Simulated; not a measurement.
# ZrRb2Cl6, r2SCAN: a self-consistent calculation at fixed positions

Program: an electronic-structure code (development build), plane waves with its own PAW datasets. The cell is strained, with displaced atoms. It was generated, and needn't be a real material.

## Input

Lengths are in Å, energies in eV and positions fractional. Keys for the starting density, mixing and convergence are left out.

```yaml
crystal:
  lattice:
    - [-0.04084, 5.060627, 5.055008]
    - [5.18028, -0.106874, 5.121042]
    - [5.085216, 5.031597, -0.01181]
  atoms:
    - { symbol: Zr, position: [0.005965, 0.994961, 0.998722] }
    - { symbol: Rb, position: [0.248797, 0.2485, 0.246828] }
    - { symbol: Rb, position: [0.747415, 0.751855, 0.748889] }
    - { symbol: Cl, position: [0.767349, 0.239006, 0.228935] }
    - { symbol: Cl, position: [0.235026, 0.751855, 0.244438] }
    - { symbol: Cl, position: [0.229063, 0.768038, 0.763618] }
    - { symbol: Cl, position: [0.762231, 0.24014, 0.752115] }
    - { symbol: Cl, position: [0.238987, 0.241245, 0.756125] }
    - { symbol: Cl, position: [0.75439, 0.76338, 0.23937] }
kpoints:
  mp_grid: { grid: [3, 3, 3], shift: [0.5, 0.0, 0.0] }
magnetization:
  spin_polarized: false
scf:
  occupations: { method: gaussian, width: 0.0306 }
  lower_state_search: "off"
hamiltonian:
  pseudopotentials: { kind: paw }
  xc: r2scan
basis:
  ecutwfc: 500
```

## Result

- Free energy: -17272.5738 eV per cell, -1919.1749 eV per atom (its zero depends on the PAW datasets)
- Energy extrapolated to zero smearing: -17272.5738 eV per cell
- Valence electrons: 72
- k-points at the start of the run: 14
- Spin: not polarised

Electrons near each atom are the smooth valence density's integral over a sphere (radii in Å: Zr 1.40, Rb 1.40, Cl 1.28). The spheres may overlap, only waves up to 11 Å⁻¹ are summed, and the values aren't ionic charges.

| Atom | Electrons |
|---|---|
| Zr 1 | 10.03 |
| Rb 2 | 7.44 |
| Rb 3 | 7.44 |
| Cl 4 | 6.27 |
| Cl 5 | 6.28 |
| Cl 6 | 6.29 |
| Cl 7 | 6.26 |
| Cl 8 | 6.27 |
| Cl 9 | 6.27 |

Long-wave Fourier components of the smooth valence density, as the integral over the cell of the density times exp(-iG·r), in electrons:

| h k l | d, Å | Re | Im |
|---|---|---|---|
| 0 1 0 | 6.010 | 12.0 | 0.23 |
| 1 0 0 | 5.907 | 12.4 | -0.26 |
| 0 0 1 | 5.864 | 11.7 | 0.12 |
| 1 1 1 | 5.845 | 11.8 | 0.10 |
| 0 1 1 | 5.152 | 7.25 | 0.58 |
| 1 0 1 | 5.098 | 7.01 | -0.03 |
| 1 1 0 | 5.093 | 7.02 | -0.01 |
| 1 -1 0 | 3.672 | 8.67 | -0.19 |
| 1 2 1 | 3.641 | 8.54 | 1.13 |
| 0 1 -1 | 3.631 | 8.40 | -0.26 |
| 1 0 -1 | 3.603 | 8.56 | -0.31 |
| 1 1 2 | 3.577 | 8.45 | -0.04 |
| 2 1 1 | 3.576 | 8.42 | -0.50 |
| 0 2 1 | 3.136 | 4.62 | 0.51 |

This state isn't known to be the ground state.
